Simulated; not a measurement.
# O8Te2Se2, PBE: a self-consistent calculation at fixed positions

Program: an electronic-structure code (development build), plane waves with its own PAW datasets. The cell is strained, with displaced atoms. It was generated, and needn't be a real material.

## Input

Lengths are in Å, energies in eV and positions fractional. Keys for the starting density, mixing and convergence are left out.

```yaml
crystal:
  lattice:
    - [4.36154, 0.007385, -0.011328]
    - [-0.071786, 6.621772, 0.008924]
    - [-2.156615, -3.311439, 6.201736]
  atoms:
    - { symbol: O, position: [0.352486, 0.783063, 0.199418] }
    - { symbol: Te, position: [0.357233, 0.108645, 0.222168] }
    - { symbol: O, position: [0.852798, 0.248962, 0.499761] }
    - { symbol: O, position: [0.700678, 0.055445, 0.100232] }
    - { symbol: O, position: [0.345423, 0.421106, 0.21338] }
    - { symbol: O, position: [0.834176, 0.760672, 0.503622] }
    - { symbol: Se, position: [0.880585, 0.368368, 0.759925] }
    - { symbol: Te, position: [0.626723, 0.889797, 0.784233] }
    - { symbol: O, position: [0.08207, 0.951929, 0.896932] }
    - { symbol: O, position: [0.636321, 0.57016, 0.784297] }
    - { symbol: O, position: [0.640882, 0.199355, 0.771197] }
    - { symbol: Se, position: [0.640119, 0.607516, 0.243268] }
kpoints:
  mp_grid: { grid: [5, 3, 3], shift: [0.0, 0.0, 0.5] }
magnetization:
  spin_polarized: false
scf:
  occupations: { method: fermi_dirac }
  lower_state_search: "off"
hamiltonian:
  pseudopotentials: { kind: paw }
  xc: pbe
basis:
  ecutwfc: 420
```

## Result

- Free energy: -29426.9847 eV per cell, -2452.2487 eV per atom (its zero depends on the PAW datasets)
- Energy extrapolated to zero smearing: -29426.9847 eV per cell
- Valence electrons: 112
- k-points at the start of the run: 23
- Spin: not polarised

Electrons near each atom are the smooth valence density's integral over a sphere (radii in Å: O 0.95, Te 1.40, Se 1.40). The spheres may overlap, only waves up to 11 Å⁻¹ are summed, and the values aren't ionic charges.

| Atom | Electrons |
|---|---|
| O 1 | 5.74 |
| Te 2 | 14.25 |
| O 3 | 5.77 |
| O 4 | 5.79 |
| O 5 | 5.83 |
| O 6 | 5.80 |
| Se 7 | 17.41 |
| Te 8 | 14.38 |
| O 9 | 5.79 |
| O 10 | 5.80 |
| O 11 | 5.98 |
| Se 12 | 16.85 |

Long-wave Fourier components of the smooth valence density, as the integral over the cell of the density times exp(-iG·r), in electrons:

| h k l | d, Å | Re | Im |
|---|---|---|---|
| 0 0 1 | 6.200 | 9.45 | 0.35 |
| 0 1 0 | 5.846 | 4.05 | -1.78 |
| 0 1 -1 | 5.837 | 3.61 | -1.06 |
| 1 0 -1 | 4.120 | 18.1 | -25.5 |
| 1 0 0 | 4.109 | -17.7 | 27.6 |
| 1 -1 0 | 3.658 | -0.34 | 0.17 |
| 1 1 -1 | 3.627 | -0.08 | -1.41 |
| 0 1 1 | 3.509 | 13.4 | 2.25 |
| 0 1 -2 | 3.504 | 14.3 | 1.70 |
| 0 2 -1 | 3.311 | 48.3 | 2.78 |
| 1 -1 -1 | 3.157 | 9.70 | 19.3 |
| 1 -1 1 | 3.144 | -11.0 | -18.6 |
| 1 1 -2 | 3.135 | 6.49 | 20.0 |
| 1 1 0 | 3.127 | -6.91 | -18.9 |

This state isn't known to be the ground state.
